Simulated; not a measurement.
# Hg2I2O2, r2SCAN: a self-consistent calculation at fixed positions

Program: an electronic-structure code (development build), plane waves with its own PAW datasets. The cell is a known structure type with other elements put in, then strained and with its atoms displaced. It was generated, and needn't be a real material.

## Input

Lengths are in Å, energies in eV and positions fractional. Keys for the starting density, mixing and convergence are left out.

```yaml
crystal:
  lattice:
    - [4.353115, 0.007908, 0.106493]
    - [0.007908, 4.041943, 0.037391]
    - [0.204428, 0.071776, 8.066613]
  atoms:
    - { symbol: Hg, position: [0.016652, 0.47874, 0.158893] }
    - { symbol: Hg, position: [0.496926, 0.971577, 0.811959] }
    - { symbol: I, position: [0.034689, 0.52455, 0.626256] }
    - { symbol: I, position: [0.5324, 0.031228, 0.373933] }
    - { symbol: O, position: [0.997203, 0.047729, 0.997361] }
    - { symbol: O, position: [0.490998, 0.460815, 0.014673] }
kpoints:
  mp_grid: { grid: [4, 5, 3], shift: [0.5, 0.0, 0.0] }
magnetization:
  spin_polarized: false
scf:
  occupations: { method: fermi_dirac, width: 0.0441 }
  lower_state_search: "off"
hamiltonian:
  pseudopotentials: { kind: paw }
  xc: r2scan
basis:
  ecutwfc: 500
```

## Result

- Free energy: -43841.1925 eV per cell, -7306.8654 eV per atom (its zero depends on the PAW datasets)
- Energy extrapolated to zero smearing: -43841.1537 eV per cell
- Valence electrons: 86
- k-points at the start of the run: 30
- Spin: not polarised

Electrons near each atom are the smooth valence density's integral over a sphere (radii in Å: Hg 1.40, I 1.40, O 0.95). The spheres may overlap, only waves up to 11 Å⁻¹ are summed, and the values aren't ionic charges.

| Atom | Electrons |
|---|---|
| Hg 1 | 18.33 |
| Hg 2 | 18.25 |
| I 3 | 14.98 |
| I 4 | 14.97 |
| O 5 | 5.38 |
| O 6 | 5.36 |

Long-wave Fourier components of the smooth valence density, as its integral over the cell times exp(-iG·r), in electrons:

| h k l | d, Å | Re | Im |
|---|---|---|---|
| 0 0 1 | 8.058 | 6.78 | 1.14 |
| 1 0 0 | 4.349 | -0.15 | -2.31 |
| 0 1 0 | 4.041 | -0.23 | -2.59 |
| 0 0 2 | 4.029 | -7.17 | -3.90 |
| 1 0 1 | 3.909 | 4.98 | -9.61 |
| 1 0 -1 | 3.750 | -0.17 | 7.42 |
| 0 1 1 | 3.639 | -9.24 | 6.66 |
| 0 1 -1 | 3.587 | 4.58 | -11.3 |
| 1 0 2 | 3.032 | -1.48 | -38.5 |
| 1 1 0 | 2.965 | -34.5 | 4.78 |
| 1 -1 0 | 2.956 | -35.5 | 6.12 |
| 1 0 -2 | 2.885 | 8.77 | 38.1 |
| 0 1 2 | 2.879 | -3.12 | 36.0 |
| 0 1 -2 | 2.828 | -3.72 | -41.6 |

This state isn't known to be the ground state.
